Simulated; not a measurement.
# Y3Ag3Mg3, PBEsol: a self-consistent calculation at fixed positions

Program: an electronic-structure code (development build), plane waves with its own PAW datasets. The cell is a known structure type with other elements put in, at an estimated volume, with no exact symmetry. It was generated, and needn't be a real material.

## Input

Lengths are in Å, energies in eV and positions fractional. Keys for the starting density, mixing and convergence are left out.

```yaml
crystal:
  lattice:
    - [3.9284906, 6.67929171, 0.01610024]
    - [-3.65847594, 6.52339812, -0.04515482]
    - [0.03308646, -0.00906087, 4.34875562]
  atoms:
    - { symbol: "Y", position: [0.56053, 0.44889, 0.510928] }
    - { symbol: "Y", position: [0.367534, 0.030568, 0.492544] }
    - { symbol: "Y", position: [0.017467, 0.552033, 0.4806] }
    - { symbol: Ag, position: [0.32906, 0.312326, 0.986615] }
    - { symbol: Ag, position: [0.654891, 0.700961, 0.008836] }
    - { symbol: Ag, position: [0.020133, 0.988809, 0.551057] }
    - { symbol: Mg, position: [0.247328, 0.697518, 0.013288] }
    - { symbol: Mg, position: [0.726299, 0.011141, 0.972555] }
    - { symbol: Mg, position: [0.974592, 0.252068, 0.037367] }
kpoints:
  mp_grid: { grid: [3, 3, 4], shift: [0.5, 0.5, 0.5] }
magnetization:
  spin_polarized: false
scf:
  occupations: { method: fermi_dirac }
  lower_state_search: "off"
hamiltonian:
  pseudopotentials: { kind: paw }
  xc: pbesol
basis:
  ecutwfc: 420
```

## Result

- Free energy: -39689.8202 eV per cell, -4409.9800 eV per atom (its zero depends on the PAW datasets)
- Energy extrapolated to zero smearing: -39689.6779 eV per cell
- Valence electrons: 120
- k-points at the start of the run: 18
- Spin: not polarised

Electrons near each atom are the smooth valence density's integral over a sphere (radii in Å: Y 1.40, Ag 1.40, Mg 1.40). The spheres may overlap, only waves up to 11 Å⁻¹ are summed, and the values aren't ionic charges.

| Atom | Electrons |
|---|---|
| Y 1 | 8.76 |
| Y 2 | 8.83 |
| Y 3 | 8.79 |
| Ag 4 | 18.23 |
| Ag 5 | 18.11 |
| Ag 6 | 18.11 |
| Mg 7 | 9.02 |
| Mg 8 | 8.94 |
| Mg 9 | 8.97 |

Long-wave Fourier components of the smooth valence density, as its integral over the cell times exp(-iG·r), in electrons:

| h k l | d, Å | Re | Im |
|---|---|---|---|
| 1 0 0 | 6.693 | 1.41 | -6.18 |
| 1 1 0 | 6.597 | -1.65 | -0.14 |
| 0 1 0 | 6.460 | 3.09 | -1.09 |
| 0 0 1 | 4.348 | 18.5 | 3.41 |
| 2 1 0 | 3.874 | 30.1 | -4.70 |
| 1 -1 0 | 3.791 | 27.5 | 6.31 |
| 1 2 0 | 3.738 | 21.8 | 3.12 |
| 1 0 1 | 3.666 | -17.9 | 6.50 |
| 1 1 -1 | 3.639 | -15.1 | 0.18 |
| 0 1 -1 | 3.634 | -13.3 | -5.95 |
| 1 0 -1 | 3.627 | -18.1 | 3.67 |
| 1 1 1 | 3.623 | -23.1 | 9.44 |
| 0 1 1 | 3.581 | -11.7 | 5.75 |
| 2 0 0 | 3.347 | 2.61 | -4.23 |

This state isn't known to be the ground state.
